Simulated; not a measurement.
# Ge2, PBE: a self-consistent calculation at fixed positions

Program: an electronic-structure code (development build), plane waves with its own PAW datasets. The system is an isolated atom, molecule or cluster in a periodic box.

## Input

Lengths are in Å, energies in eV and positions fractional. Keys for the starting density, mixing and convergence are left out.

```yaml
crystal:
  lattice:
    - [10.570771, 0.0, 0.0]
    - [0.0, 10.42578, 0.0]
    - [0.0, 0.0, 7.855605]
  atoms:
    - { symbol: Ge, position: [0.320947, 0.308508, 0.25558] }
    - { symbol: Ge, position: [0.424517, 0.188086, 0.027407] }
kpoints:
  mp_grid: { grid: [1, 1, 1], shift: [0.0, 0.0, 0.0] }
magnetization:
  spin_polarized: false
scf:
  occupations: { method: fermi_dirac }
  lower_state_search: "off"
hamiltonian:
  pseudopotentials: { kind: paw }
  xc: pbe
basis:
  ecutwfc: 420
```

## Result

- Free energy: -8585.4277 eV per cell, -4292.7138 eV per atom (its zero depends on the PAW datasets)
- Energy extrapolated to zero smearing: -8585.2534 eV per cell
- Valence electrons: 28
- k-points at the start of the run: 1
- Spin: not polarised

Electrons near each atom are the smooth valence density's integral over a sphere (radii in Å: Ge 1.40). The spheres may overlap, only waves up to 11 Å⁻¹ are summed, and the values aren't ionic charges.

| Atom | Electrons |
|---|---|
| Ge 1 | 12.53 |
| Ge 2 | 12.53 |

Long-wave Fourier components of the smooth valence density, as its integral over the cell times exp(-iG·r), in electrons:

| h k l | d, Å | Re | Im |
|---|---|---|---|
| 1 0 0 | 10.571 | -17.8 | -18.3 |
| 0 1 0 | 10.426 | 0.27 | -25.0 |
| 0 0 1 | 7.856 | 12.4 | -15.2 |
| 1 1 0 | 7.423 | -18.7 | 17.8 |
| 1 -1 0 | 7.423 | 14.0 | -13.9 |
| 1 0 1 | 6.305 | -23.2 | 2.08 |
| 1 0 -1 | 6.305 | 1.48 | -12.5 |
| 0 1 1 | 6.274 | -8.82 | -7.31 |
| 0 1 -1 | 6.274 | 18.6 | -14.8 |
| 1 1 1 | 5.395 | 1.37 | 17.3 |
| 1 1 -1 | 5.395 | -19.0 | -2.45 |
| 1 -1 1 | 5.395 | -2.43 | -24.2 |
| 1 -1 -1 | 5.395 | 3.64 | 0.39 |
| 2 0 0 | 5.285 | -0.55 | 19.2 |

This state isn't known to be the ground state.
